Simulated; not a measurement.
# La6B8Br2, PBE: a self-consistent calculation at fixed positions

Program: an electronic-structure code (development build), plane waves with its own PAW datasets. The cell is a known structure type with other elements put in, then strained and with its atoms displaced. It was generated, and needn't be a real material.

## Input

Lengths are in Å, energies in eV and positions fractional. Keys for the starting density, mixing and convergence are left out.

```yaml
crystal:
  lattice:
    - [-3.732737, 3.80509, 5.392551]
    - [3.57368, -3.635071, 5.155207]
    - [3.757959, 3.660293, -5.269926]
  atoms:
    - { symbol: La, position: [0.222431, 0.235618, 0.989578] }
    - { symbol: La, position: [0.764904, 0.757457, 0.031654] }
    - { symbol: La, position: [0.673594, 0.862855, 0.518548] }
    - { symbol: La, position: [0.828919, 0.33815, 0.161799] }
    - { symbol: La, position: [0.333171, 0.152441, 0.492252] }
    - { symbol: La, position: [0.154719, 0.674713, 0.83564] }
    - { symbol: B, position: [0.338755, 0.542252, 0.463332] }
    - { symbol: B, position: [0.619471, 0.06424, 0.237545] }
    - { symbol: B, position: [0.033235, 0.841532, 0.503308] }
    - { symbol: B, position: [0.846429, 0.358249, 0.795601] }
    - { symbol: B, position: [0.164679, 0.705175, 0.208223] }
    - { symbol: B, position: [0.942263, 0.169181, 0.512611] }
    - { symbol: B, position: [0.438941, 0.996975, 0.773835] }
    - { symbol: B, position: [0.669847, 0.464406, 0.514497] }
    - { symbol: Br, position: [0.997333, 0.977801, 0.001725] }
    - { symbol: Br, position: [0.49364, 0.521812, 0.010485] }
kpoints:
  mp_grid: { grid: [3, 3, 4], shift: [0.5, 0.0, 0.5] }
magnetization:
  spin_polarized: false
scf:
  occupations: { method: fermi_dirac }
  lower_state_search: "off"
hamiltonian:
  pseudopotentials: { kind: paw }
  xc: pbe
basis:
  ecutwfc: 420
```

## Result

- Free energy: -44308.2579 eV per cell, -2769.2661 eV per atom (its zero depends on the PAW datasets)
- Energy extrapolated to zero smearing: -44308.1439 eV per cell
- Valence electrons: 104
- k-points at the start of the run: 18
- Spin: not polarised

Electrons near each atom are the smooth valence density's integral over a sphere (radii in Å: La 1.40, B 1.15, Br 1.40). The spheres may overlap, only waves up to 11 Å⁻¹ are summed, and the values aren't ionic charges.

| Atom | Electrons |
|---|---|
| La 1 | 8.45 |
| La 2 | 8.57 |
| La 3 | 8.37 |
| La 4 | 8.32 |
| La 5 | 8.38 |
| La 6 | 8.43 |
| B 7 | 2.26 |
| B 8 | 2.40 |
| B 9 | 2.37 |
| B 10 | 2.38 |
| B 11 | 2.40 |
| B 12 | 2.44 |
| B 13 | 2.33 |
| B 14 | 2.29 |
| Br 15 | 6.77 |
| Br 16 | 6.55 |

Long-wave Fourier components of the smooth valence density, as its integral over the cell times exp(-iG·r), in electrons:

| h k l | d, Å | Re | Im |
|---|---|---|---|
| 1 0 0 | 6.186 | 3.75 | 1.72 |
| 1 0 -1 | 6.106 | 1.71 | -1.20 |
| 0 1 -1 | 5.998 | -3.47 | 1.06 |
| 0 1 0 | 5.932 | 3.44 | 0.99 |
| 1 1 -1 | 5.270 | 11.5 | 0.36 |
| 0 0 1 | 5.249 | 10.6 | -0.95 |
| 1 -1 0 | 5.209 | 9.74 | -1.41 |
| 2 0 -1 | 3.791 | -4.87 | -4.16 |
| 1 -1 1 | 3.731 | 5.89 | -1.47 |
| 1 1 0 | 3.720 | -4.28 | 0.93 |
| 1 1 -2 | 3.717 | -3.59 | -1.48 |
| 1 -1 -1 | 3.664 | 4.07 | 0.52 |
| 0 2 -1 | 3.624 | -8.24 | -1.32 |
| 2 1 -1 | 3.219 | -0.37 | -1.47 |

This state isn't known to be the ground state.
